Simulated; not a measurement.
# Ti2In2Au4, PBE: a self-consistent calculation at fixed positions

Program: an electronic-structure code (development build), plane waves with its own PAW datasets. The cell is strained, with displaced atoms. It was generated, and needn't be a real material.

## Input

Lengths are in Å, energies in eV and positions fractional. Keys for the starting density, mixing and convergence are left out.

```yaml
crystal:
  lattice:
    - [-6.593019, 3.34335, 3.348417]
    - [3.262867, -0.035172, 3.316304]
    - [3.244904, 3.257348, -0.017209]
  atoms:
    - { symbol: Ti, position: [0.244664, 0.730795, 0.742171] }
    - { symbol: Ti, position: [0.748858, 0.245092, 0.258085] }
    - { symbol: In, position: [0.00202, 0.984672, 0.0347] }
    - { symbol: In, position: [0.507472, 0.505915, 0.472779] }
    - { symbol: Au, position: [0.133568, 0.391673, 0.323268] }
    - { symbol: Au, position: [0.630162, 0.884331, 0.920236] }
    - { symbol: Au, position: [0.370464, 0.113242, 0.128098] }
    - { symbol: Au, position: [0.878174, 0.623442, 0.628245] }
kpoints:
  mp_grid: { grid: [3, 5, 5], shift: [0.5, 0.0, 0.0] }
magnetization:
  spin_polarized: false
scf:
  occupations: { method: methfessel_paxton, width: 0.0112 }
  lower_state_search: "off"
hamiltonian:
  pseudopotentials: { kind: paw }
  xc: pbe
basis:
  ecutwfc: 420
```

## Result

- Free energy: -68794.0266 eV per cell, -8599.2533 eV per atom (its zero depends on the PAW datasets)
- Energy extrapolated to zero smearing: -68794.0265 eV per cell
- Valence electrons: 126
- k-points at the start of the run: 38
- Spin: not polarised

Electrons near each atom are the smooth valence density's integral over a sphere (radii in Å: Ti 1.40, In 1.40, Au 1.40). The spheres may overlap, only waves up to 11 Å⁻¹ are summed, and the values aren't ionic charges.

| Atom | Electrons |
|---|---|
| Ti 1 | 10.77 |
| Ti 2 | 10.74 |
| In 3 | 11.64 |
| In 4 | 11.63 |
| Au 5 | 18.01 |
| Au 6 | 18.01 |
| Au 7 | 17.97 |
| Au 8 | 17.99 |

Long-wave Fourier components of the smooth valence density, as its integral over the cell times exp(-iG·r), in electrons:

| h k l | d, Å | Re | Im |
|---|---|---|---|
| 1 0 0 | 7.673 | 0.62 | -0.44 |
| 0 1 0 | 4.006 | -0.64 | 2.36 |
| 0 0 1 | 3.954 | 5.21 | -9.48 |
| 1 -1 -1 | 3.928 | -4.53 | 8.09 |
| 2 0 0 | 3.836 | -1.67 | -1.72 |
| 1 -1 0 | 3.825 | -1.16 | -0.13 |
| 1 0 -1 | 3.796 | 2.93 | -1.90 |
| 0 1 1 | 3.770 | 3.18 | -2.30 |
| 1 1 0 | 3.329 | -18.7 | 3.54 |
| 1 0 1 | 3.287 | -17.9 | 0.41 |
| 2 -1 -1 | 3.275 | -17.8 | -0.65 |
| 2 -1 0 | 3.038 | -0.08 | -0.73 |
| 2 0 -1 | 3.032 | 4.43 | -3.26 |
| 1 1 1 | 3.017 | -6.49 | 2.11 |

This state isn't known to be the ground state.
